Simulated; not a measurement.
# Cr4As2, r2SCAN +U: a self-consistent calculation at fixed positions

Program: an electronic-structure code (development build), plane waves with its own PAW datasets. The cell matches entry 9008330 of the Crystallography Open Database, at 1.039 times its volume per atom.

## Input

Lengths are in Å, energies in eV and positions fractional. Keys for the starting density, mixing and convergence are left out.

```yaml
crystal:
  lattice:
    - [3.638553, 0.0, 0.0]
    - [0.0, 3.638553, 0.0]
    - [0.0, 0.0, 6.425378]
  atoms:
    - { symbol: Cr, position: [0.0, 0.0, 0.0], spin: 3.0 }
    - { symbol: Cr, position: [0.5, 0.5, 0.0], spin: 3.0 }
    - { symbol: Cr, position: [0.5, 0.0, 0.675], spin: 3.0 }
    - { symbol: Cr, position: [0.0, 0.5, 0.325], spin: 3.0 }
    - { symbol: As, position: [0.5, 0.0, 0.275], spin: 0.0 }
    - { symbol: As, position: [0.0, 0.5, 0.725], spin: 0.0 }
kpoints:
  mp_grid: { grid: [5, 5, 3], shift: [0.0, 0.0, 0.0] }
magnetization:
  spin_polarized: true
  magnetic_field: 63.23
scf:
  occupations: { method: tetrahedron }
hamiltonian:
  pseudopotentials: { kind: paw }
  xc: r2scan
  hubbard:
    projectors: all-electron-ortho-atomic
    sites: [{ species: Cr, l: d, u_eff: 1.18 }]
basis:
  ecutwfc: 500
```

## Result

- Free energy: -23257.8719 eV per cell, -3876.3120 eV per atom (its zero depends on the PAW datasets)
- Valence electrons: 86
- k-points at the start of the run: 38 (the crystal's symmetry wasn't imposed)
- Spin: collinear
- Total spin moment of the cell: about 0.0 μB

Electrons near each atom are the smooth valence density's integral over a sphere (radii in Å: Cr 1.40, As 1.40). The spheres may overlap, only waves up to 11 Å⁻¹ are summed, and the values aren't ionic charges. The spin moments are the program's own, from other spheres that don't overlap.

| Atom | Electrons | Spin moment, μB |
|---|---|---|
| Cr 1 | 13.74 | 3.17 |
| Cr 2 | 13.74 | -3.17 |
| Cr 3 | 13.38 | -3.44 |
| Cr 4 | 13.38 | 3.44 |
| As 5 | 14.61 | -0.05 |
| As 6 | 14.61 | 0.05 |

Long-wave Fourier components of the smooth valence density, as the integral over the cell of the density times exp(-iG·r), in electrons:

| h k l | d, Å | Re | Im |
|---|---|---|---|
| 0 0 1 | 6.425 | 9.62 | 0.00 |
| 0 0 2 | 3.213 | -11.9 | 0.00 |
| 0 1 1 | 3.166 | 0.00 | -3.25 |
| 0 1 -1 | 3.166 | 0.00 | 3.25 |
| 1 0 1 | 3.166 | 0.00 | 3.25 |
| 1 0 -1 | 3.166 | 0.00 | -3.25 |
| 1 1 0 | 2.573 | -18.2 | 0.00 |
| 1 -1 0 | 2.573 | -18.2 | 0.00 |
| 0 1 2 | 2.408 | 0.00 | -7.52 |
| 0 1 -2 | 2.408 | 0.00 | 7.52 |
| 1 0 2 | 2.408 | 0.00 | 7.63 |
| 1 0 -2 | 2.408 | 0.00 | -7.63 |
| 1 1 1 | 2.389 | 25.7 | 0.00 |
| 1 1 -1 | 2.389 | 25.7 | 0.00 |

This state isn't known to be the ground state.
